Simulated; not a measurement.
# BaTm2NiB5, a composed functional: a self-consistent calculation at fixed positions

Program: an electronic-structure code (development build), plane waves with its own PAW datasets. The cell is a known structure type with other elements put in, then strained and with its atoms displaced. It was generated, and needn't be a real material.

## Input

Lengths are in Å, energies in eV and positions fractional. Keys for the starting density, mixing and convergence are left out.

```yaml
crystal:
  lattice:
    - [-0.030094, 5.631494, -0.02678]
    - [3.640826, -0.019731, -0.007644]
    - [1.816824, 2.8322, -5.569866]
  atoms:
    - { symbol: Ba, position: [0.49064, 0.467138, 0.009822] }
    - { symbol: Tm, position: [0.208129, 0.719888, 0.584065] }
    - { symbol: Tm, position: [0.819754, 0.323228, 0.39307] }
    - { symbol: Ni, position: [0.998842, 0.995665, 0.993925] }
    - { symbol: B, position: [0.4033, 0.134509, 0.688554] }
    - { symbol: B, position: [0.916314, 0.182045, 0.717164] }
    - { symbol: B, position: [0.601463, 0.836818, 0.315587] }
    - { symbol: B, position: [0.093185, 0.838721, 0.302635] }
    - { symbol: B, position: [0.004737, 0.498434, 0.013459] }
kpoints:
  mp_grid: { grid: [4, 5, 3], shift: [0.5, 0.5, 0.0] }
magnetization:
  spin_polarized: false
scf:
  occupations: { method: cold, width: 0.1049 }
  lower_state_search: "off"
hamiltonian:
  pseudopotentials: { kind: paw }
  xc: { exchange: rpw86, correlation: pbe }
basis:
  ecutwfc: 420
```

## Result

- Free energy: -38614.8971 eV per cell, -4290.5441 eV per atom (its zero depends on the PAW datasets)
- Energy extrapolated to zero smearing: -38614.9210 eV per cell
- Valence electrons: 89
- k-points at the start of the run: 30
- Spin: not polarised

Electrons near each atom are the smooth valence density's integral over a sphere (radii in Å: Ba 1.40, Tm 1.40, Ni 1.38, B 1.15). The spheres may overlap, only waves up to 11 Å⁻¹ are summed, and the values aren't ionic charges.

| Atom | Electrons |
|---|---|
| Ba 1 | 7.58 |
| Tm 2 | 21.74 |
| Tm 3 | 21.73 |
| Ni 4 | 18.78 |
| B 5 | 2.74 |
| B 6 | 2.83 |
| B 7 | 2.84 |
| B 8 | 2.90 |
| B 9 | 3.34 |

Long-wave Fourier components of the smooth valence density, as its integral over the cell times exp(-iG·r), in electrons:

| h k l | d, Å | Re | Im |
|---|---|---|---|
| 0 0 1 | 5.552 | -10.7 | -2.33 |
| 1 0 1 | 5.042 | 22.0 | 0.54 |
| 1 0 0 | 5.003 | 25.5 | -1.57 |
| 0 1 1 | 3.464 | 3.30 | 0.83 |
| 0 1 0 | 3.455 | 1.24 | 1.08 |
| 1 0 2 | 3.107 | -13.4 | -0.06 |
| 1 0 -1 | 3.080 | -13.8 | 3.42 |
| 1 -1 0 | 3.072 | -16.4 | -2.28 |
| 1 1 1 | 3.042 | -14.7 | 6.55 |
| 2 0 1 | 2.816 | 42.4 | -2.03 |
| 0 0 2 | 2.776 | 24.2 | 2.31 |
| 1 -1 1 | 2.690 | 38.8 | 2.59 |
| 1 -1 -1 | 2.687 | 38.3 | -1.23 |
| 1 1 2 | 2.678 | 39.3 | 0.69 |

This state isn't known to be the ground state.
